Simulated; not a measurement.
# Ni2Y2In4, PBEsol: a self-consistent calculation at fixed positions

Program: an electronic-structure code (development build), plane waves with its own PAW datasets. The cell is strained, with displaced atoms. It was generated, and needn't be a real material.

## Input

Lengths are in Å, energies in eV and positions fractional. Keys for the starting density, mixing and convergence are left out.

```yaml
crystal:
  lattice:
    - [4.338424, 0.003854, 0.003349]
    - [2.164558, -5.210544, -0.00436]
    - [-0.005666, -0.008455, -7.298256]
  atoms:
    - { symbol: Ni, position: [0.791709, 0.446297, 0.761746] }
    - { symbol: Ni, position: [0.208456, 0.592209, 0.295023] }
    - { symbol: "Y", position: [0.047269, 0.893232, 0.732732] }
    - { symbol: "Y", position: [0.894027, 0.145711, 0.217573] }
    - { symbol: In, position: [0.286805, 0.291196, 0.921099] }
    - { symbol: In, position: [0.610933, 0.747509, 0.465477] }
    - { symbol: In, position: [0.66133, 0.733579, 0.103221] }
    - { symbol: In, position: [0.420228, 0.259062, 0.52301] }
kpoints:
  mp_grid: { grid: [5, 4, 3], shift: [0.5, 0.0, 0.0] }
magnetization:
  spin_polarized: false
scf:
  occupations: { method: fermi_dirac }
  lower_state_search: "off"
hamiltonian:
  pseudopotentials: { kind: paw }
  xc: pbesol
basis:
  ecutwfc: 420
```

## Result

- Free energy: -41303.8930 eV per cell, -5162.9866 eV per atom (its zero depends on the PAW datasets)
- Energy extrapolated to zero smearing: -41303.8258 eV per cell
- Valence electrons: 110
- k-points at the start of the run: 31
- Spin: not polarised

Electrons near each atom are the smooth valence density's integral over a sphere (radii in Å: Ni 1.38, Y 1.40, In 1.40). The spheres may overlap, only waves up to 11 Å⁻¹ are summed, and the values aren't ionic charges.

| Atom | Electrons |
|---|---|
| Ni 1 | 17.66 |
| Ni 2 | 17.73 |
| Y 3 | 8.87 |
| Y 4 | 8.90 |
| In 5 | 11.67 |
| In 6 | 11.79 |
| In 7 | 11.65 |
| In 8 | 11.72 |

Long-wave Fourier components of the smooth valence density, as its integral over the cell times exp(-iG·r), in electrons:

| h k l | d, Å | Re | Im |
|---|---|---|---|
| 0 0 1 | 7.298 | -6.02 | -1.57 |
| 0 1 0 | 5.213 | -22.2 | 2.42 |
| 0 1 1 | 4.246 | 17.5 | -6.34 |
| 0 1 -1 | 4.237 | -16.4 | -3.44 |
| 1 0 0 | 4.008 | -2.48 | 2.62 |
| 1 1 0 | 4.003 | -6.45 | -0.03 |
| 0 0 2 | 3.649 | -15.6 | 6.27 |
| 1 0 -1 | 3.517 | 20.1 | -0.32 |
| 1 1 -1 | 3.510 | -20.3 | -4.98 |
| 1 0 1 | 3.510 | -3.97 | 6.54 |
| 1 1 1 | 3.509 | 12.8 | -9.70 |
| 0 1 2 | 2.993 | 17.5 | -14.5 |
| 0 1 -2 | 2.986 | 9.88 | 7.44 |
| 1 -1 0 | 2.715 | 6.77 | 1.40 |

This state isn't known to be the ground state.
